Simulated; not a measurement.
# I3CsGeScMgBa2O6, LDA: a self-consistent calculation at fixed positions

Program: an electronic-structure code (development build), plane waves with its own PAW datasets. The cell is a stack of two films. It was generated, and needn't be a real material.

## Input

Lengths are in Å, energies in eV and positions fractional. Keys for the starting density, mixing and convergence are left out.

```yaml
crystal:
  lattice:
    - [5.782378, 0.038028, 0.018432]
    - [0.032977, -5.902818, -0.024903]
    - [0.03357, 0.045775, 10.765235]
  atoms:
    - { symbol: I, position: [0.708128, 0.531765, 0.138035] }
    - { symbol: I, position: [0.728846, 0.008153, 0.425044] }
    - { symbol: I, position: [0.223233, 0.518278, 0.437093] }
    - { symbol: Cs, position: [0.232845, 0.999445, 0.144739] }
    - { symbol: Ge, position: [0.759835, 0.537683, 0.45179] }
    - { symbol: Sc, position: [0.573331, 0.593294, 0.672613] }
    - { symbol: Mg, position: [0.066259, 0.102251, 0.671657] }
    - { symbol: Ba, position: [0.571987, 0.09104, 0.863708] }
    - { symbol: Ba, position: [0.054781, 0.602526, 0.853261] }
    - { symbol: O, position: [0.33239, 0.825318, 0.671928] }
    - { symbol: O, position: [0.798178, 0.828066, 0.66682] }
    - { symbol: O, position: [0.796027, 0.347829, 0.668083] }
    - { symbol: O, position: [0.337168, 0.340584, 0.671962] }
    - { symbol: O, position: [0.552213, 0.582365, 0.842179] }
    - { symbol: O, position: [0.073967, 0.110005, 0.872761] }
kpoints:
  mp_grid: { grid: [3, 3, 2], shift: [0.0, 0.0, 0.0] }
magnetization:
  spin_polarized: false
scf:
  occupations: { method: gaussian, width: 0.0336 }
  lower_state_search: "off"
hamiltonian:
  pseudopotentials: { kind: paw }
  xc: lda
basis:
  ecutwfc: 420
```

## Result

- Free energy: -50676.7979 eV per cell, -3378.4532 eV per atom (its zero depends on the PAW datasets)
- Energy extrapolated to zero smearing: -50676.7880 eV per cell
- Valence electrons: 151
- k-points at the start of the run: 10
- Spin: not polarised

Electrons near each atom are the smooth valence density's integral over a sphere (radii in Å: I 1.40, Cs 1.40, Ge 1.40, Sc 1.40, Mg 1.40, Ba 1.40, O 0.95). The spheres may overlap, only waves up to 11 Å⁻¹ are summed, and the values aren't ionic charges.

| Atom | Electrons |
|---|---|
| I 1 | 15.06 |
| I 2 | 15.03 |
| I 3 | 15.04 |
| Cs 4 | 6.66 |
| Ge 5 | 12.58 |
| Sc 6 | 11.23 |
| Mg 7 | 9.19 |
| Ba 8 | 7.32 |
| Ba 9 | 7.34 |
| O 10 | 5.51 |
| O 11 | 5.55 |
| O 12 | 5.56 |
| O 13 | 5.49 |
| O 14 | 5.58 |
| O 15 | 5.47 |

Long-wave Fourier components of the smooth valence density, as its integral over the cell times exp(-iG·r), in electrons:

| h k l | d, Å | Re | Im |
|---|---|---|---|
| 0 0 1 | 10.765 | -28.9 | 25.3 |
| 0 1 0 | 5.903 | -21.7 | 6.77 |
| 1 0 0 | 5.782 | -4.42 | 21.7 |
| 0 0 2 | 5.382 | -2.77 | -0.86 |
| 0 1 -1 | 5.194 | 4.81 | -8.81 |
| 0 1 1 | 5.157 | 10.3 | 3.11 |
| 1 0 1 | 5.107 | 7.39 | -7.53 |
| 1 0 -1 | 5.081 | -10.6 | -6.40 |
| 1 -1 0 | 4.133 | 17.9 | -0.23 |
| 1 1 0 | 4.129 | 4.28 | -16.6 |
| 0 1 -2 | 3.994 | -7.75 | -3.07 |
| 0 1 2 | 3.961 | -4.91 | 4.73 |
| 1 0 2 | 3.952 | 5.50 | 11.0 |
| 1 0 -2 | 3.927 | 2.31 | 1.04 |

This state isn't known to be the ground state.
